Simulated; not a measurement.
# Hf2Co4Sn2, r2SCAN: a self-consistent calculation at fixed positions

Program: an electronic-structure code (development build), plane waves with its own PAW datasets. The cell is disordered. It was generated, and needn't be a real material.

## Input

Lengths are in Å, energies in eV and positions fractional. Keys for the starting density, mixing and convergence are left out.

```yaml
crystal:
  lattice:
    - [4.660429, 0.124619, 0.505858]
    - [-0.05899, 5.821023, 0.325876]
    - [0.139197, 0.762448, 5.013618]
  atoms:
    - { symbol: Hf, position: [0.303456, 0.513384, 0.407913] }
    - { symbol: Hf, position: [0.756909, 0.625836, 0.701187] }
    - { symbol: Co, position: [0.957186, 0.016433, 0.388825] }
    - { symbol: Co, position: [0.707174, 0.819662, 0.130725] }
    - { symbol: Co, position: [0.122609, 0.048857, 0.886286] }
    - { symbol: Co, position: [0.424635, 0.962112, 0.483663] }
    - { symbol: Sn, position: [0.838134, 0.405693, 0.200766] }
    - { symbol: Sn, position: [0.634978, 0.163565, 0.783424] }
kpoints:
  mp_grid: { grid: [4, 3, 4], shift: [0.0, 0.0, 0.5] }
magnetization:
  spin_polarized: false
scf:
  occupations: { method: fermi_dirac }
  lower_state_search: "off"
hamiltonian:
  pseudopotentials: { kind: paw }
  xc: r2scan
basis:
  ecutwfc: 500
```

## Result

- Free energy: -64063.5581 eV per cell, -8007.9448 eV per atom (its zero depends on the PAW datasets)
- Energy extrapolated to zero smearing: -64063.3828 eV per cell
- Valence electrons: 148
- k-points at the start of the run: 24
- Spin: not polarised

Electrons near each atom are the smooth valence density's integral over a sphere (radii in Å: Hf 1.40, Co 1.39, Sn 1.40). The spheres may overlap, only waves up to 11 Å⁻¹ are summed, and the values aren't ionic charges.

| Atom | Electrons |
|---|---|
| Hf 1 | 24.11 |
| Hf 2 | 24.24 |
| Co 3 | 17.04 |
| Co 4 | 17.11 |
| Co 5 | 16.66 |
| Co 6 | 16.94 |
| Sn 7 | 12.80 |
| Sn 8 | 12.75 |

Long-wave Fourier components of the smooth valence density, as the integral over the cell of the density times exp(-iG·r), in electrons:

| h k l | d, Å | Re | Im |
|---|---|---|---|
| 0 1 0 | 5.707 | 9.43 | 13.0 |
| 0 0 1 | 4.919 | -24.2 | -3.18 |
| 1 0 0 | 4.645 | 0.18 | 19.8 |
| 0 1 1 | 4.170 | 11.7 | -1.54 |
| 1 0 1 | 3.633 | 2.27 | 13.9 |
| 1 -1 0 | 3.613 | 22.4 | 3.54 |
| 1 1 0 | 3.592 | -7.13 | -12.4 |
| 0 1 -1 | 3.399 | 6.76 | -9.09 |
| 1 1 1 | 3.290 | 8.37 | -20.1 |
| 1 0 -1 | 3.169 | 20.5 | 21.3 |
| 1 -1 -1 | 2.945 | -24.5 | -12.8 |
| 1 -1 1 | 2.880 | 38.3 | -8.42 |
| 0 2 0 | 2.853 | 40.7 | -13.8 |
| 0 2 1 | 2.721 | 6.61 | -6.25 |

This state isn't known to be the ground state. Spin polarisation was switched off, and a magnetic state may lie much lower.
